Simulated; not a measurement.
# Tb2O4, PBE: a self-consistent calculation at fixed positions

Program: an electronic-structure code (development build), plane waves with its own PAW datasets. The cell is a known structure type with other elements put in, at an estimated volume. It was generated, and needn't be a real material.

## Input

Lengths are in Å, energies in eV and positions fractional. Keys for the starting density, mixing and convergence are left out.

```yaml
crystal:
  lattice:
    - [2.63200682, 2.63200682, 0.0]
    - [-2.63200682, 2.63200682, 0.0]
    - [0.0, 0.0, 5.26401365]
  atoms:
    - { symbol: Tb, position: [0.0, 0.0, 0.0], spin: 7.0 }
    - { symbol: Tb, position: [0.5, 0.5, 0.5], spin: -7.0 }
    - { symbol: O, position: [0.5, 0.0, 0.25] }
    - { symbol: O, position: [0.0, 0.5, 0.75] }
    - { symbol: O, position: [0.5, 0.0, 0.75] }
    - { symbol: O, position: [0.0, 0.5, 0.25] }
kpoints:
  mp_grid: { grid: [5, 5, 4], shift: [0.5, 0.5, 0.0] }
magnetization:
  spin_polarized: true
scf:
  occupations: { method: gaussian, width: 0.0639 }
hamiltonian:
  pseudopotentials: { kind: paw }
  xc: pbe
basis:
  ecutwfc: 420
```

## Result

- Free energy: -22165.5226 eV per cell, -3694.2538 eV per atom (its zero depends on the PAW datasets)
- Energy extrapolated to zero smearing: -22165.5222 eV per cell
- Valence electrons: 62
- k-points at the start of the run: 18
- Spin: collinear
- Total spin moment of the cell: about 0.0 μB

Electrons near each atom are the smooth valence density's integral over a sphere (radii in Å: Tb 1.40, O 0.95). The spheres may overlap, only waves up to 11 Å⁻¹ are summed, and the values aren't ionic charges. The spin moments are the program's own, from other spheres that don't overlap.

| Atom | Electrons | Spin moment, μB |
|---|---|---|
| Tb 1 | 16.93 | 6.23 |
| Tb 2 | 16.93 | -6.23 |
| O 3 | 5.69 | 0.00 |
| O 4 | 5.69 | 0.00 |
| O 5 | 5.69 | 0.00 |
| O 6 | 5.69 | 0.00 |

Long-wave Fourier components of the smooth valence density, as its integral over the cell times exp(-iG·r), in electrons:

| h k l | d, Å | Re | Im |
|---|---|---|---|
| 0 1 1 | 3.039 | 23.1 | 0.00 |
| 0 1 -1 | 3.039 | 23.1 | 0.00 |
| 1 0 1 | 3.039 | 23.1 | 0.00 |
| 1 0 -1 | 3.039 | 23.1 | 0.00 |
| 0 0 2 | 2.632 | 3.95 | 0.00 |
| 1 1 0 | 2.632 | 3.96 | 0.00 |
| 1 -1 0 | 2.632 | 3.96 | 0.00 |
| 1 1 2 | 1.861 | 24.4 | 0.00 |
| 1 1 -2 | 1.861 | 24.4 | 0.00 |
| 1 -1 2 | 1.861 | 24.4 | 0.00 |
| 1 -1 -2 | 1.861 | 24.4 | 0.00 |
| 0 2 0 | 1.861 | 24.4 | 0.00 |
| 2 0 0 | 1.861 | 24.4 | 0.00 |
| 0 1 3 | 1.587 | 10.1 | 0.00 |

This state isn't known to be the ground state. An open f shell has many self-consistent states, and a run often ends in a higher one.
